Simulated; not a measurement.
# Yb4Au8, r2SCAN +U: a self-consistent calculation at fixed positions

Program: an electronic-structure code (development build), plane waves with its own PAW datasets. The cell is a slab in vacuum. It was generated, and needn't be a real material.

## Input

Lengths are in Å, energies in eV and positions fractional. Keys for the starting density, mixing and convergence are left out.

```yaml
crystal:
  lattice:
    - [5.552471, 0.0, 0.0]
    - [2.789333, -4.860782, 0.0]
    - [0.0, 0.0, 24.53851705]
  symmetry: { detect: false, time_reversal: true }
  atoms:
    - { symbol: Yb, position: [0.043353, 0.070915, 0.3463942] }
    - { symbol: Yb, position: [0.364657, 0.395207, 0.53632927] }
    - { symbol: Yb, position: [0.43082, 0.425566, 0.39438134] }
    - { symbol: Yb, position: [0.63774, 0.748708, 0.57539883] }
    - { symbol: Au, position: [0.885885, 0.888012, 0.46486138] }
    - { symbol: Au, position: [0.146916, 0.292175, 0.64477382] }
    - { symbol: Au, position: [0.365011, 0.912758, 0.45902455] }
    - { symbol: Au, position: [0.686185, 0.223677, 0.64076306] }
    - { symbol: Au, position: [0.881504, 0.437975, 0.46837629] }
    - { symbol: Au, position: [0.198601, 0.777596, 0.6536058] }
    - { symbol: Au, position: [0.759095, 0.737335, 0.37500465] }
    - { symbol: Au, position: [0.027596, 0.11137, 0.55297841] }
kpoints:
  mp_grid: { grid: [4, 4, 1], shift: [0.5, 0.5, 0.0] }
magnetization:
  spin_polarized: false
scf:
  occupations: { method: fermi_dirac }
hamiltonian:
  pseudopotentials: { kind: paw }
  xc: r2scan
  hubbard:
    projectors: all-electron-ortho-atomic
    sites: [{ species: Yb, l: f, u_eff: 6.66 }]
efield:
  axis: 3
  dipole_correction: true
  amplitude: -0.006
basis:
  ecutwfc: 500
```

## Result

- Free energy: -160533.7690 eV per cell, -13377.8141 eV per atom (its zero depends on the PAW datasets)
- Energy extrapolated to zero smearing: -160533.6899 eV per cell
- Valence electrons: 248
- k-points at the start of the run: 8
- Spin: not polarised

Electrons near each atom are the smooth valence density's integral over a sphere (radii in Å: Yb 1.40, Au 1.40). The spheres may overlap, only waves up to 11 Å⁻¹ are summed, and the values aren't ionic charges.

| Atom | Electrons |
|---|---|
| Yb 1 | 22.05 |
| Yb 2 | 22.15 |
| Yb 3 | 22.11 |
| Yb 4 | 22.14 |
| Au 5 | 18.07 |
| Au 6 | 17.88 |
| Au 7 | 17.98 |
| Au 8 | 17.89 |
| Au 9 | 18.09 |
| Au 10 | 17.81 |
| Au 11 | 17.95 |
| Au 12 | 18.05 |

Eigenvalues of the Hubbard occupation matrices (for one spin):

- Yb 1 4f: 1.00 1.00 1.00 1.00 1.00 1.00 1.00
- Yb 2 4f: 1.00 1.00 1.00 1.00 1.00 1.00 1.00
- Yb 3 4f: 1.00 1.00 1.00 1.00 1.00 1.00 1.00
- Yb 4 4f: 1.00 1.00 1.00 1.00 1.00 1.00 1.00

Long-wave Fourier components of the smooth valence density, as the integral over the cell of the density times exp(-iG·r), in electrons:

| h k l | d, Å | Re | Im |
|---|---|---|---|
| 0 0 1 | 24.538 | -197 | 7.17 |
| 0 0 2 | 12.269 | 81.4 | -6.76 |
| 0 0 3 | 8.180 | 20.9 | -0.77 |
| 0 0 4 | 6.135 | -53.6 | 7.19 |
| 0 0 5 | 4.908 | 21.8 | -5.18 |
| 0 1 0 | 4.861 | 6.57 | -7.03 |
| 1 1 0 | 4.827 | 15.0 | -12.0 |
| 1 0 0 | 4.816 | 12.0 | -4.44 |
| 0 1 1 | 4.768 | 7.74 | -1.92 |
| 0 1 -1 | 4.768 | -11.3 | 7.85 |
| 1 1 1 | 4.736 | -9.01 | 9.76 |
| 1 1 -1 | 4.736 | -2.81 | 8.83 |
| 1 0 1 | 4.726 | 6.41 | -4.37 |
| 1 0 -1 | 4.726 | -15.5 | 5.02 |

This state isn't known to be the ground state.
